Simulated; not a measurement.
# Os4S8, r2SCAN: a self-consistent calculation at fixed positions

Program: an electronic-structure code (development build), plane waves with its own PAW datasets. The cell matches entry 9015736 of the Crystallography Open Database, at 0.996 times its volume per atom.

## Input

Lengths are in Å, energies in eV and positions fractional. Keys for the starting density, mixing and convergence are left out.

```yaml
crystal:
  lattice:
    - [5.63208428, 0.0, 0.0]
    - [0.0, 5.63208428, 0.0]
    - [0.0, 0.0, 5.63208428]
  atoms:
    - { symbol: Os, position: [0.0, 0.0, 0.0] }
    - { symbol: Os, position: [0.5, 0.0, 0.5] }
    - { symbol: Os, position: [0.5, 0.5, 0.0] }
    - { symbol: Os, position: [0.0, 0.5, 0.5] }
    - { symbol: S, position: [0.625, 0.625, 0.625] }
    - { symbol: S, position: [0.875, 0.375, 0.125] }
    - { symbol: S, position: [0.125, 0.875, 0.375] }
    - { symbol: S, position: [0.375, 0.125, 0.875] }
    - { symbol: S, position: [0.375, 0.375, 0.375] }
    - { symbol: S, position: [0.125, 0.625, 0.875] }
    - { symbol: S, position: [0.875, 0.125, 0.625] }
    - { symbol: S, position: [0.625, 0.875, 0.125] }
kpoints:
  mp_grid: { grid: [3, 3, 3], shift: [0.0, 0.0, 0.0] }
magnetization:
  spin_polarized: false
scf:
  occupations: { method: methfessel_paxton, width: 0.15 }
  lower_state_search: "off"
hamiltonian:
  pseudopotentials: { kind: paw }
  xc: r2scan
basis:
  ecutwfc: 500
```

## Result

- Free energy: -52842.6379 eV per cell, -4403.5532 eV per atom (its zero depends on the PAW datasets)
- Energy extrapolated to zero smearing: -52842.6376 eV per cell
- Valence electrons: 112
- k-points at the start of the run: 4
- Spin: not polarised

Electrons near each atom are the smooth valence density's integral over a sphere (radii in Å: Os 1.40, S 1.32). The spheres may overlap, only waves up to 11 Å⁻¹ are summed, and the values aren't ionic charges.

| Atom | Electrons |
|---|---|
| Os 1 | 15.34 |
| Os 2 | 15.34 |
| Os 3 | 15.34 |
| Os 4 | 15.34 |
| S 5 | 5.68 |
| S 6 | 5.68 |
| S 7 | 5.68 |
| S 8 | 5.68 |
| S 9 | 5.68 |
| S 10 | 5.68 |
| S 11 | 5.68 |
| S 12 | 5.68 |

Long-wave Fourier components of the smooth valence density, as its integral over the cell times exp(-iG·r), in electrons:

| h k l | d, Å | Re | Im |
|---|---|---|---|
| 1 1 1 | 3.252 | 31.2 | 0.00 |
| 1 1 -1 | 3.252 | 31.2 | 0.00 |
| 1 -1 1 | 3.252 | 31.2 | 0.00 |
| 1 -1 -1 | 3.252 | 31.2 | 0.00 |
| 0 0 2 | 2.816 | 34.1 | 0.00 |
| 0 2 0 | 2.816 | 34.1 | 0.00 |
| 2 0 0 | 2.816 | 34.1 | 0.00 |
| 0 2 1 | 2.519 | 9.96 | 0.00 |
| 0 2 -1 | 2.519 | -9.96 | 0.00 |
| 1 0 2 | 2.519 | 9.96 | 0.00 |
| 1 0 -2 | 2.519 | -9.96 | 0.00 |
| 2 1 0 | 2.519 | 9.96 | 0.00 |
| 2 -1 0 | 2.519 | -9.96 | 0.00 |
| 1 1 2 | 2.299 | -5.60 | 0.00 |

This state isn't known to be the ground state.
